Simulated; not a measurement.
# Ti4N4Br4W, PBE: a self-consistent calculation at fixed positions

Program: an electronic-structure code (development build), plane waves with its own PAW datasets. The cell is a crystal's, with a point defect. It was generated, and needn't be a real material.

## Input

Lengths are in Å, energies in eV and positions fractional. Keys for the starting density, mixing and convergence are left out.

```yaml
crystal:
  lattice:
    - [3.945643, 3.341688, 6.6e-05]
    - [-3.941176, 3.33645, 0.013011]
    - [-0.013733, 0.016266, 8.424748]
  atoms:
    - { symbol: Ti, position: [0.24819, 0.241651, 0.080067] }
    - { symbol: Ti, position: [0.747236, 0.739663, 0.073542] }
    - { symbol: Ti, position: [0.736418, 0.236298, 0.917971] }
    - { symbol: Ti, position: [0.232511, 0.751933, 0.901184] }
    - { symbol: "N", position: [0.021791, 0.984237, 0.951217] }
    - { symbol: "N", position: [0.530007, 0.517221, 0.963221] }
    - { symbol: "N", position: [0.492896, 0.010402, 0.043423] }
    - { symbol: "N", position: [0.994903, 0.491437, 0.034541] }
    - { symbol: Br, position: [0.008583, 0.005512, 0.314646] }
    - { symbol: Br, position: [0.51802, 0.491452, 0.319062] }
    - { symbol: Br, position: [0.479051, 0.958234, 0.667002] }
    - { symbol: Br, position: [0.00834, 0.454272, 0.679268] }
    - { symbol: W, position: [0.463331, 0.478515, 0.615032] }
kpoints:
  mp_grid: { grid: [4, 4, 2], shift: [0.0, 0.5, 0.0] }
magnetization:
  spin_polarized: false
scf:
  occupations: { method: fermi_dirac }
  lower_state_search: "off"
hamiltonian:
  pseudopotentials: { kind: paw }
  xc: pbe
basis:
  ecutwfc: 420
```

## Result

- Free energy: -33061.4689 eV per cell, -2543.1899 eV per atom (its zero depends on the PAW datasets)
- Energy extrapolated to zero smearing: -33061.3426 eV per cell
- Valence electrons: 110
- k-points at the start of the run: 16
- Spin: not polarised

Electrons near each atom are the smooth valence density's integral over a sphere (radii in Å: Ti 1.40, N 1.02, Br 1.40, W 1.40). The spheres may overlap, only waves up to 11 Å⁻¹ are summed, and the values aren't ionic charges.

| Atom | Electrons |
|---|---|
| Ti 1 | 11.73 |
| Ti 2 | 12.05 |
| Ti 3 | 11.79 |
| Ti 4 | 11.85 |
| N 5 | 5.11 |
| N 6 | 5.12 |
| N 7 | 5.06 |
| N 8 | 5.03 |
| Br 9 | 6.15 |
| Br 10 | 6.23 |
| Br 11 | 6.31 |
| Br 12 | 6.35 |
| W 13 | 12.43 |

Long-wave Fourier components of the smooth valence density, as its integral over the cell times exp(-iG·r), in electrons:

| h k l | d, Å | Re | Im |
|---|---|---|---|
| 0 0 1 | 8.425 | 36.3 | 9.79 |
| 1 0 0 | 5.100 | -10.2 | -2.96 |
| 0 1 0 | 5.093 | -9.85 | -1.61 |
| 0 1 1 | 4.368 | 6.92 | -5.13 |
| 1 0 1 | 4.364 | 10.7 | -2.75 |
| 1 0 -1 | 4.361 | 4.87 | 8.62 |
| 0 1 -1 | 4.349 | 8.62 | 7.48 |
| 0 0 2 | 4.212 | 22.6 | -8.41 |
| 1 -1 0 | 3.943 | 9.55 | -1.43 |
| 1 -1 -1 | 3.576 | -3.44 | 15.5 |
| 1 -1 1 | 3.567 | -7.86 | -23.7 |
| 1 1 0 | 3.339 | 7.93 | -0.18 |
| 0 1 2 | 3.254 | -3.44 | 7.86 |
| 1 0 2 | 3.249 | -3.93 | 11.2 |

This state isn't known to be the ground state.
